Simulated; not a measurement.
# Mn2As2ZnCr4Sb4, PBE: a self-consistent calculation at fixed positions

Program: an electronic-structure code (development build), plane waves with its own PAW datasets. The cell is a stack of two films. It was generated, and needn't be a real material.

## Input

Lengths are in Å, energies in eV and positions fractional. Keys for the starting density, mixing and convergence are left out.

```yaml
crystal:
  lattice:
    - [4.124251, -0.013923, -0.024287]
    - [0.020379, -6.086074, -0.026672]
    - [-0.064843, 0.048652, 11.057559]
  atoms:
    - { symbol: Mn, position: [0.585565, 0.689095, 0.178528] }
    - { symbol: Mn, position: [0.11102, 0.94771, 0.066119] }
    - { symbol: As, position: [0.584535, 0.093948, 0.173483] }
    - { symbol: As, position: [0.082111, 0.566269, 0.060357] }
    - { symbol: Zn, position: [0.079813, 0.318472, 0.298093] }
    - { symbol: Cr, position: [0.016012, 0.693812, 0.625018] }
    - { symbol: Cr, position: [0.52387, 0.689826, 0.916869] }
    - { symbol: Cr, position: [0.036363, 0.191073, 0.624834] }
    - { symbol: Cr, position: [0.543989, 0.185456, 0.909018] }
    - { symbol: Sb, position: [0.059734, 0.94188, 0.422315] }
    - { symbol: Sb, position: [0.513856, 0.933389, 0.717203] }
    - { symbol: Sb, position: [0.521207, 0.449383, 0.524631] }
    - { symbol: Sb, position: [0.020044, 0.441323, 0.813096] }
kpoints:
  mp_grid: { grid: [5, 3, 2], shift: [0.0, 0.0, 0.0] }
magnetization:
  spin_polarized: false
scf:
  occupations: { method: fermi_dirac }
  lower_state_search: "off"
hamiltonian:
  pseudopotentials: { kind: paw }
  xc: pbe
basis:
  ecutwfc: 420
```

## Result

- Free energy: -60268.6328 eV per cell, -4636.0487 eV per atom (its zero depends on the PAW datasets)
- Energy extrapolated to zero smearing: -60268.1594 eV per cell
- Valence electrons: 188
- k-points at the start of the run: 16
- Spin: not polarised

Electrons near each atom are the smooth valence density's integral over a sphere (radii in Å: Mn 1.40, As 1.40, Zn 1.40, Cr 1.40, Sb 1.40). The spheres may overlap, only waves up to 11 Å⁻¹ are summed, and the values aren't ionic charges.

| Atom | Electrons |
|---|---|
| Mn 1 | 14.22 |
| Mn 2 | 14.40 |
| As 3 | 14.02 |
| As 4 | 14.18 |
| Zn 5 | 10.98 |
| Cr 6 | 13.33 |
| Cr 7 | 13.16 |
| Cr 8 | 13.28 |
| Cr 9 | 13.01 |
| Sb 10 | 13.02 |
| Sb 11 | 13.26 |
| Sb 12 | 13.06 |
| Sb 13 | 13.29 |

Long-wave Fourier components of the smooth valence density, as its integral over the cell times exp(-iG·r), in electrons:

| h k l | d, Å | Re | Im |
|---|---|---|---|
| 0 0 1 | 11.057 | 16.1 | 7.63 |
| 0 1 0 | 6.086 | 2.31 | 6.50 |
| 0 0 2 | 5.528 | 3.95 | -26.3 |
| 0 1 -1 | 5.351 | -2.10 | 19.0 |
| 0 1 1 | 5.312 | 0.60 | 3.22 |
| 1 0 0 | 4.124 | 7.03 | -8.12 |
| 0 1 -2 | 4.110 | -21.5 | 16.0 |
| 0 1 2 | 4.074 | 9.27 | 1.51 |
| 1 0 -1 | 3.879 | -18.5 | 2.22 |
| 1 0 1 | 3.849 | -19.5 | 2.01 |
| 0 0 3 | 3.686 | -7.28 | 6.46 |
| 1 1 0 | 3.425 | -9.17 | -5.82 |
| 1 -1 0 | 3.404 | -7.52 | 5.23 |
| 1 0 -2 | 3.324 | 6.39 | -1.26 |

This state isn't known to be the ground state.
